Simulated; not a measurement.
# Ca3NP, HSE06: a self-consistent calculation at fixed positions

Program: an electronic-structure code (development build), plane waves with its own PAW datasets. The cell is strained, with displaced atoms. It was generated, and needn't be a real material.

## Input

Lengths are in Å, energies in eV and positions fractional. Keys for the starting density, mixing and convergence are left out.

```yaml
crystal:
  lattice:
    - [4.571082, 0.02517, -0.138167]
    - [0.02517, 4.673804, 0.056899]
    - [-0.138167, 0.056899, 4.618497]
  atoms:
    - { symbol: Ca, position: [0.012718, 0.488699, 0.50221] }
    - { symbol: Ca, position: [0.483083, 0.998146, 0.492434] }
    - { symbol: Ca, position: [0.501496, 0.48984, 0.010307] }
    - { symbol: "N", position: [0.50178, 0.526814, 0.508464] }
    - { symbol: P, position: [0.996659, 0.995166, 0.979956] }
kpoints:
  mp_grid: { grid: [2, 2, 2], shift: [0, 0, 0] }
magnetization:
  spin_polarized: false
scf:
  occupations: { method: fermi_dirac, width: 0.1165 }
hamiltonian:
  pseudopotentials: { kind: paw }
  xc: hse06
basis:
  ecutwfc: 420
```

## Result

The hybrid ran on the mesh above. Its free energy and density were then corrected to a 4×4×4 mesh, by adding the change that a PBE run showed between the two meshes.

- Free energy: -6597.9379 eV per cell, -1319.5876 eV per atom (its zero depends on the PAW datasets)
- Valence electrons: 40
- k-points at the start of the run: 8
- Spin: not polarised

Electrons near each atom are the smooth valence density's integral over a sphere (radii in Å: Ca 1.40, N 1.02, P 1.39). The spheres may overlap, only waves up to 11 Å⁻¹ are summed, and the values aren't ionic charges.

| Atom | Electrons |
|---|---|
| Ca 1 | 8.65 |
| Ca 2 | 8.64 |
| Ca 3 | 8.62 |
| N 4 | 4.94 |
| P 5 | 4.37 |

Long-wave Fourier components of the smooth valence density, as its integral over the cell times exp(-iG·r), in electrons:

| h k l | d, Å | Re | Im |
|---|---|---|---|
| 0 1 0 | 4.673 | -8.52 | -0.03 |
| 0 0 1 | 4.611 | -8.64 | -0.04 |
| 1 0 0 | 4.565 | -8.59 | -1.19 |
| 1 0 -1 | 3.346 | 0.23 | 0.35 |
| 0 1 1 | 3.324 | 0.09 | -0.53 |
| 1 1 0 | 3.285 | 0.12 | -0.93 |
| 1 -1 0 | 3.246 | 0.13 | 0.49 |
| 0 1 -1 | 3.242 | 0.09 | -0.70 |
| 1 0 1 | 3.150 | -0.09 | 1.93 |
| 1 -1 -1 | 2.733 | 13.7 | -1.38 |
| 1 1 -1 | 2.709 | 13.5 | 1.30 |
| 1 1 1 | 2.643 | 13.2 | 1.60 |
| 1 -1 1 | 2.582 | 12.7 | -0.98 |
| 0 2 0 | 2.336 | 16.4 | 0.41 |

This state isn't known to be the ground state.
